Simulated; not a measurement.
# TiCs2Cl6, r2SCAN: a self-consistent calculation at fixed positions

Program: an electronic-structure code (development build), plane waves with its own PAW datasets. The cell is a known structure type with other elements put in, then strained and with its atoms displaced. It was generated, and needn't be a real material.

## Input

Lengths are in Å, energies in eV and positions fractional. Keys for the starting density, mixing and convergence are left out.

```yaml
crystal:
  lattice:
    - [0.143569, 5.070253, 5.03648]
    - [4.989537, 0.244371, 4.935678]
    - [5.250625, 5.230539, -0.016718]
  atoms:
    - { symbol: Ti, position: [0.014625, 0.981615, 0.017581] }
    - { symbol: Cs, position: [0.257399, 0.258326, 0.254045] }
    - { symbol: Cs, position: [0.765888, 0.748666, 0.736101] }
    - { symbol: Cl, position: [0.76503, 0.250583, 0.235058] }
    - { symbol: Cl, position: [0.231349, 0.760674, 0.244858] }
    - { symbol: Cl, position: [0.234166, 0.77472, 0.753932] }
    - { symbol: Cl, position: [0.755602, 0.246927, 0.761291] }
    - { symbol: Cl, position: [0.218509, 0.235646, 0.779172] }
    - { symbol: Cl, position: [0.775203, 0.7661, 0.229079] }
kpoints:
  mp_grid: { grid: [3, 3, 3], shift: [0.0, 0.5, 0.0] }
magnetization:
  spin_polarized: false
scf:
  occupations: { method: fermi_dirac }
  lower_state_search: "off"
hamiltonian:
  pseudopotentials: { kind: paw }
  xc: r2scan
basis:
  ecutwfc: 500
```

## Result

- Free energy: -20396.2327 eV per cell, -2266.2481 eV per atom (its zero depends on the PAW datasets)
- Energy extrapolated to zero smearing: -20396.2326 eV per cell
- Valence electrons: 72
- k-points at the start of the run: 14
- Spin: not polarised

Electrons near each atom are the smooth valence density's integral over a sphere (radii in Å: Ti 1.40, Cs 1.40, Cl 1.28). The spheres may overlap, only waves up to 11 Å⁻¹ are summed, and the values aren't ionic charges.

| Atom | Electrons |
|---|---|
| Ti 1 | 11.00 |
| Cs 2 | 6.70 |
| Cs 3 | 6.70 |
| Cl 4 | 6.23 |
| Cl 5 | 6.27 |
| Cl 6 | 6.23 |
| Cl 7 | 6.22 |
| Cl 8 | 6.27 |
| Cl 9 | 6.27 |

Long-wave Fourier components of the smooth valence density, as the integral over the cell of the density times exp(-iG·r), in electrons:

| h k l | d, Å | Re | Im |
|---|---|---|---|
| 0 0 1 | 5.964 | 12.5 | -1.04 |
| 1 1 1 | 5.938 | 13.7 | -0.86 |
| 1 0 0 | 5.719 | 14.3 | -0.72 |
| 0 1 0 | 5.567 | 11.9 | 0.90 |
| 0 1 1 | 5.035 | 8.99 | -0.39 |
| 1 0 1 | 5.016 | 8.78 | -1.35 |
| 1 1 0 | 4.993 | 9.40 | 0.52 |
| 1 1 2 | 3.706 | 7.47 | -1.99 |
| 1 0 -1 | 3.589 | 7.94 | -0.27 |
| 2 1 1 | 3.571 | 7.66 | -3.29 |
| 0 1 -1 | 3.507 | 7.27 | 0.29 |
| 1 2 1 | 3.503 | 7.45 | 0.50 |
| 1 -1 0 | 3.418 | 7.02 | -3.02 |
| 0 1 2 | 3.118 | 8.77 | -0.83 |

This state isn't known to be the ground state.
